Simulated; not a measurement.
# CrKP2S7, a composed functional: a self-consistent calculation at fixed positions

Program: an electronic-structure code (development build), plane waves with its own PAW datasets. The cell matches entry 1526724 of the Crystallography Open Database, at 1.046 times its volume per atom.

## Input

Lengths are in Å, energies in eV and positions fractional. Keys for the starting density, mixing and convergence are left out.

```yaml
crystal:
  lattice:
    - [4.32219484, 4.86545147, 0.0]
    - [4.32219484, -4.86545147, 0.0]
    - [0.8887845, 0.0, -6.33931047]
  atoms:
    - { symbol: Cr, position: [0.5, 0.5, 0.0] }
    - { symbol: K, position: [0.0962, 0.9038, 0.5] }
    - { symbol: P, position: [0.0484, 0.3548, 0.9204] }
    - { symbol: P, position: [0.6452, 0.9516, 0.0796] }
    - { symbol: S, position: [0.8191, 0.4725, 0.769] }
    - { symbol: S, position: [0.5275, 0.1809, 0.231] }
    - { symbol: S, position: [0.5124, 0.8556, 0.8219] }
    - { symbol: S, position: [0.1444, 0.4876, 0.1781] }
    - { symbol: S, position: [0.3128, 0.3676, 0.7164] }
    - { symbol: S, position: [0.6324, 0.6872, 0.2836] }
    - { symbol: S, position: [0.9772, 0.0228, 0.0] }
kpoints:
  mp_grid: { grid: [3, 3, 3], shift: [0.0, 0.0, 0.0] }
magnetization:
  spin_polarized: false
scf:
  occupations: { method: fermi_dirac }
  lower_state_search: "off"
hamiltonian:
  pseudopotentials: { kind: paw }
  xc:
    exchange: { pbe: { weight: 1.0, kappa: 0.555, mu: 0.2454 } }
    correlation: pbe
basis:
  ecutwfc: 420
```

## Result

- Free energy: -12766.6087 eV per cell, -1160.6008 eV per atom (its zero depends on the PAW datasets)
- Energy extrapolated to zero smearing: -12766.4463 eV per cell
- Valence electrons: 75
- k-points at the start of the run: 10
- Spin: not polarised

Electrons near each atom are the smooth valence density's integral over a sphere (radii in Å: Cr 1.40, K 1.40, P 1.39, S 1.32). The spheres may overlap, only waves up to 11 Å⁻¹ are summed, and the values aren't ionic charges.

| Atom | Electrons |
|---|---|
| Cr 1 | 13.29 |
| K 2 | 7.79 |
| P 3 | 5.46 |
| P 4 | 5.46 |
| S 5 | 5.42 |
| S 6 | 5.42 |
| S 7 | 5.40 |
| S 8 | 5.40 |
| S 9 | 5.41 |
| S 10 | 5.41 |
| S 11 | 5.44 |

Long-wave Fourier components of the smooth valence density, as its integral over the cell times exp(-iG·r), in electrons:

| h k l | d, Å | Re | Im |
|---|---|---|---|
| 0 1 0 | 6.427 | -10.1 | 0.77 |
| 1 0 0 | 6.427 | -10.1 | -0.77 |
| 0 0 1 | 6.339 | 20.2 | 0.00 |
| 1 -1 0 | 4.865 | 14.4 | 3.90 |
| 0 1 1 | 4.769 | -9.95 | -8.49 |
| 1 0 1 | 4.769 | -9.95 | 8.49 |
| 0 1 -1 | 4.295 | -13.7 | -1.73 |
| 1 0 -1 | 4.295 | -13.7 | 1.73 |
| 1 1 0 | 4.280 | 5.89 | 0.00 |
| 1 -1 1 | 3.860 | 6.88 | 12.2 |
| 1 -1 -1 | 3.860 | 6.88 | 12.2 |
| 1 1 1 | 3.801 | 9.52 | 0.00 |
| 1 1 -1 | 3.339 | -2.27 | 0.00 |
| 0 2 0 | 3.214 | 16.1 | 9.84 |

This state isn't known to be the ground state.
